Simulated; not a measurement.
# O6Ag4, PBE0: a self-consistent calculation at fixed positions

Program: an electronic-structure code (development build), plane waves with its own PAW datasets. The cell is strained, with displaced atoms. It was generated, and needn't be a real material.

## Input

Lengths are in Å, energies in eV and positions fractional. Keys for the starting density, mixing and convergence are left out.

```yaml
crystal:
  lattice:
    - [4.934401, 0.014157, -0.133895]
    - [0.014157, 4.952632, 0.038607]
    - [-0.133895, 0.038607, 4.830143]
  atoms:
    - { symbol: O, position: [0.486498, 0.027812, 0.978261] }
    - { symbol: O, position: [0.502502, 0.007053, 0.519922] }
    - { symbol: O, position: [0.985751, 0.517003, 0.005109] }
    - { symbol: O, position: [0.525326, 0.476867, 0.014468] }
    - { symbol: O, position: [0.98766, 0.464442, 0.516495] }
    - { symbol: O, position: [0.994849, 0.973087, 0.480276] }
    - { symbol: Ag, position: [0.234999, 0.258898, 0.25213] }
    - { symbol: Ag, position: [0.246484, 0.77738, 0.741283] }
    - { symbol: Ag, position: [0.722794, 0.737195, 0.248236] }
    - { symbol: Ag, position: [0.770922, 0.25279, 0.71761] }
kpoints:
  mp_grid: { grid: [2, 2, 2], shift: [0, 0, 0] }
magnetization:
  spin_polarized: false
scf:
  occupations: { method: cold, width: 0.0943 }
hamiltonian:
  pseudopotentials: { kind: paw }
  xc: pbe0
basis:
  ecutwfc: 420
```

## Result

The hybrid ran on the mesh above. Its free energy and density were then corrected to a 4×4×4 mesh, by adding the change that a PBE run showed between the two meshes.

- Free energy: -33752.4684 eV per cell, -3375.2468 eV per atom (its zero depends on the PAW datasets)
- Valence electrons: 112
- k-points at the start of the run: 8
- Spin: not polarised

Electrons near each atom are the smooth valence density's integral over a sphere (radii in Å: O 0.95, Ag 1.40). The spheres may overlap, only waves up to 11 Å⁻¹ are summed, and the values aren't ionic charges.

| Atom | Electrons |
|---|---|
| O 1 | 5.55 |
| O 2 | 5.62 |
| O 3 | 5.56 |
| O 4 | 5.56 |
| O 5 | 5.70 |
| O 6 | 5.64 |
| Ag 7 | 18.28 |
| Ag 8 | 18.40 |
| Ag 9 | 18.39 |
| Ag 10 | 18.66 |

Long-wave Fourier components of the smooth valence density, as its integral over the cell times exp(-iG·r), in electrons:

| h k l | d, Å | Re | Im |
|---|---|---|---|
| 0 1 0 | 4.952 | 0.33 | -1.91 |
| 1 0 0 | 4.929 | 1.29 | 1.22 |
| 0 0 1 | 4.824 | -4.06 | 0.25 |
| 1 0 -1 | 3.546 | -10.4 | -3.58 |
| 1 1 0 | 3.505 | -9.39 | -7.80 |
| 0 1 1 | 3.484 | -9.56 | 6.57 |
| 1 -1 0 | 3.482 | -9.43 | -1.49 |
| 0 1 -1 | 3.428 | -9.82 | -2.87 |
| 1 0 1 | 3.357 | -9.34 | 0.53 |
| 1 -1 -1 | 2.893 | -0.72 | 47.0 |
| 1 1 -1 | 2.873 | -3.30 | -44.3 |
| 1 1 1 | 2.799 | -2.85 | 45.4 |
| 1 -1 1 | 2.759 | 6.60 | -51.7 |
| 0 2 0 | 2.476 | -20.2 | 5.06 |

This state isn't known to be the ground state.
